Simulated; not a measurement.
# Zr2Cr2F12, a composed functional +U: a self-consistent calculation at fixed positions

Program: an electronic-structure code (development build), plane waves with its own PAW datasets. The cell is a known structure type with other elements put in, at an estimated volume. It was generated, and needn't be a real material.

## Input

Lengths are in Å, energies in eV and positions fractional. Keys for the starting density, mixing and convergence are left out.

```yaml
crystal:
  lattice:
    - [3.5178382, 5.20141731, 0.0]
    - [3.5178382, -5.20141731, 0.0]
    - [0.0, 0.0, -5.04799034]
  atoms:
    - { symbol: Zr, position: [0.25, 0.75, 0.5584] }
    - { symbol: Zr, position: [0.75, 0.25, 0.4416] }
    - { symbol: Cr, position: [0.25, 0.25, 0.0], spin: 3.0 }
    - { symbol: Cr, position: [0.75, 0.75, 0.0], spin: -3.0 }
    - { symbol: F, position: [0.43, 0.57, 0.847] }
    - { symbol: F, position: [0.07, 0.93, 0.847] }
    - { symbol: F, position: [0.57, 0.43, 0.153] }
    - { symbol: F, position: [0.93, 0.07, 0.153] }
    - { symbol: F, position: [0.677, 0.927, 0.753] }
    - { symbol: F, position: [0.823, 0.573, 0.753] }
    - { symbol: F, position: [0.927, 0.677, 0.247] }
    - { symbol: F, position: [0.573, 0.823, 0.247] }
    - { symbol: F, position: [0.323, 0.073, 0.247] }
    - { symbol: F, position: [0.177, 0.427, 0.247] }
    - { symbol: F, position: [0.073, 0.323, 0.753] }
    - { symbol: F, position: [0.427, 0.177, 0.753] }
kpoints:
  mp_grid: { grid: [3, 3, 4], shift: [0.5, 0.5, 0.0] }
magnetization:
  spin_polarized: true
scf:
  occupations: { method: cold, width: 0.2876 }
hamiltonian:
  pseudopotentials: { kind: paw }
  xc:
    exchange: { pbe: { weight: 1.0, kappa: 1.09, mu: 0.1584 } }
    correlation: { pbe: 1.0 }
  hubbard:
    projectors: all-electron-ortho-atomic
    sites: [{ species: Cr, l: d, u_eff: 3.89 }]
basis:
  ecutwfc: 420
```

## Result

- Free energy: -24648.2453 eV per cell, -1540.5153 eV per atom (its zero depends on the PAW datasets)
- Energy extrapolated to zero smearing: -24648.2236 eV per cell
- Valence electrons: 136
- k-points at the start of the run: 12
- Spin: collinear
- Total spin moment of the cell: about -2.0 μB

Electrons near each atom are the smooth valence density's integral over a sphere (radii in Å: Zr 1.40, Cr 1.40, F 0.96). The spheres may overlap, only waves up to 11 Å⁻¹ are summed, and the values aren't ionic charges. The spin moments are the program's own, from other spheres that don't overlap.

| Atom | Electrons | Spin moment, μB |
|---|---|---|
| Zr 1 | 9.50 | -0.52 |
| Zr 2 | 9.50 | -0.52 |
| Cr 3 | 14.76 | 2.28 |
| Cr 4 | 14.77 | -2.35 |
| F 5 | 6.77 | 0.00 |
| F 6 | 6.77 | 0.00 |
| F 7 | 6.77 | 0.00 |
| F 8 | 6.77 | 0.00 |
| F 9 | 6.76 | -0.01 |
| F 10 | 6.76 | -0.01 |
| F 11 | 6.76 | -0.01 |
| F 12 | 6.76 | -0.01 |
| F 13 | 6.76 | 0.00 |
| F 14 | 6.76 | 0.00 |
| F 15 | 6.76 | 0.00 |
| F 16 | 6.76 | 0.00 |

Long-wave Fourier components of the smooth valence density, as its integral over the cell times exp(-iG·r), in electrons:

| h k l | d, Å | Re | Im |
|---|---|---|---|
| 1 -1 0 | 5.201 | 22.4 | 0.00 |
| 0 0 1 | 5.048 | 22.8 | 0.00 |
| 0 1 1 | 3.816 | -2.61 | 0.01 |
| 0 1 -1 | 3.816 | 2.61 | 0.01 |
| 1 0 1 | 3.816 | 2.61 | 0.01 |
| 1 0 -1 | 3.816 | -2.61 | 0.01 |
| 1 -1 1 | 3.623 | 41.9 | 0.00 |
| 1 -1 -1 | 3.623 | 41.9 | 0.00 |
| 1 1 0 | 3.518 | -20.5 | 0.00 |
| 0 2 0 | 2.914 | -15.5 | 0.00 |
| 2 0 0 | 2.914 | -15.5 | 0.00 |
| 1 1 1 | 2.886 | -16.6 | 0.00 |
| 1 1 -1 | 2.886 | -16.6 | 0.00 |
| 1 -2 1 | 2.648 | 3.39 | 0.00 |

This state isn't known to be the ground state.
